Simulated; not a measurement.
# In2N2, a composed functional: a self-consistent calculation at fixed positions

Program: an electronic-structure code (development build), plane waves with its own PAW datasets. The cell matches entry 1010169 of the Crystallography Open Database, at 0.979 times its volume per atom.

## Input

Lengths are in Å, energies in eV and positions fractional. Keys for the starting density, mixing and convergence are left out.

```yaml
crystal:
  lattice:
    - [3.507564, 0.0, 0.0]
    - [-1.753782, 3.037641, 0.0]
    - [0.0, 0.0, 5.652012]
  atoms:
    - { symbol: In, position: [0.3333, 0.6667, 0.0] }
    - { symbol: In, position: [0.6666, 0.3333, 0.5] }
    - { symbol: "N", position: [0.3333, 0.6667, 0.375] }
    - { symbol: "N", position: [0.6666, 0.3333, 0.875] }
kpoints:
  mp_grid: { grid: [4, 4, 2], shift: [0, 0, 0] }
magnetization:
  spin_polarized: false
scf:
  occupations: { method: fermi_dirac, width: 0.0112 }
hamiltonian:
  pseudopotentials: { kind: paw }
  xc: { exchange: pbe, correlation: pbe, exx: { coeff: 0.123 } }
basis:
  ecutwfc: 420
```

## Result

The hybrid ran on the mesh above. Its free energy and density were then corrected to a 6×6×3 mesh, by adding the change that a PBE run showed between the two meshes.

- Free energy: -11966.2423 eV per cell, -2991.5606 eV per atom (its zero depends on the PAW datasets)
- Valence electrons: 36
- k-points at the start of the run: 14
- Spin: not polarised

Electrons near each atom are the smooth valence density's integral over a sphere (radii in Å: In 1.40, N 1.02). The spheres may overlap, only waves up to 11 Å⁻¹ are summed, and the values aren't ionic charges.

| Atom | Electrons |
|---|---|
| In 1 | 11.78 |
| In 2 | 11.78 |
| N 3 | 4.91 |
| N 4 | 4.91 |

Long-wave Fourier components of the smooth valence density, as its integral over the cell times exp(-iG·r), in electrons:

| h k l | d, Å | Re | Im |
|---|---|---|---|
| 0 1 0 | 3.038 | -11.2 | 0.00 |
| 1 0 0 | 3.038 | -11.2 | 0.00 |
| 1 -1 0 | 3.038 | -11.2 | 0.00 |
| 0 0 2 | 2.826 | 14.3 | 6.73 |
| 0 1 1 | 2.676 | 3.87 | 7.93 |
| 0 1 -1 | 2.676 | -3.87 | 7.93 |
| 1 0 1 | 2.676 | -3.87 | -7.93 |
| 1 0 -1 | 2.676 | 3.87 | -7.93 |
| 1 -1 1 | 2.676 | 3.87 | 7.93 |
| 1 -1 -1 | 2.676 | -3.87 | 7.93 |
| 0 1 2 | 2.069 | -5.08 | -2.14 |
| 0 1 -2 | 2.069 | -5.08 | 2.14 |
| 1 0 2 | 2.069 | -5.08 | -2.14 |
| 1 0 -2 | 2.069 | -5.09 | 2.14 |

This state isn't known to be the ground state.
